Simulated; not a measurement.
# AuIn2, r2SCAN: a self-consistent calculation at fixed positions

Program: an electronic-structure code (development build), plane waves with its own PAW datasets. The cell is a known structure type with other elements put in, at an estimated volume. It was generated, and needn't be a real material.

## Input

Lengths are in Å, energies in eV and positions fractional. Keys for the starting density, mixing and convergence are left out.

```yaml
crystal:
  lattice:
    - [0.0, 3.24809, 3.24809]
    - [3.24809, 0.0, 3.24809]
    - [3.24809, 3.24809, 0.0]
  atoms:
    - { symbol: Au, position: [0.0, 0.0, 0.0] }
    - { symbol: In, position: [0.25, 0.25, 0.25] }
    - { symbol: In, position: [0.75, 0.75, 0.75] }
kpoints:
  mp_grid: { grid: [5, 5, 5], shift: [0.0, 0.0, 0.0] }
magnetization:
  spin_polarized: false
scf:
  occupations: { method: fermi_dirac }
  lower_state_search: "off"
hamiltonian:
  pseudopotentials: { kind: paw }
  xc: r2scan
basis:
  ecutwfc: 500
```

## Result

- Free energy: -24388.0763 eV per cell, -8129.3588 eV per atom (its zero depends on the PAW datasets)
- Energy extrapolated to zero smearing: -24388.0561 eV per cell
- Valence electrons: 45
- k-points at the start of the run: 10
- Spin: not polarised

Electrons near each atom are the smooth valence density's integral over a sphere (radii in Å: Au 1.40, In 1.40). The spheres may overlap, only waves up to 11 Å⁻¹ are summed, and the values aren't ionic charges.

| Atom | Electrons |
|---|---|
| Au 1 | 18.03 |
| In 2 | 11.48 |
| In 3 | 11.48 |

Long-wave Fourier components of the smooth valence density, as its integral over the cell times exp(-iG·r), in electrons:

| h k l | d, Å | Re | Im |
|---|---|---|---|
| 0 0 1 | 3.751 | 13.8 | 0.00 |
| 0 1 0 | 3.751 | 13.8 | 0.00 |
| 1 0 0 | 3.751 | 13.8 | 0.00 |
| 1 1 1 | 3.751 | 13.8 | 0.00 |
| 0 1 1 | 3.248 | -3.60 | 0.00 |
| 1 0 1 | 3.248 | -3.60 | 0.00 |
| 1 1 0 | 3.248 | -3.60 | 0.00 |
| 0 1 -1 | 2.297 | 20.0 | 0.00 |
| 1 0 -1 | 2.297 | 20.0 | 0.00 |
| 1 1 2 | 2.297 | 20.0 | 0.00 |
| 1 2 1 | 2.297 | 20.0 | 0.00 |
| 1 -1 0 | 2.297 | 20.0 | 0.00 |
| 2 1 1 | 2.297 | 20.0 | 0.00 |
| 0 1 2 | 1.959 | 6.70 | 0.00 |

This state isn't known to be the ground state.
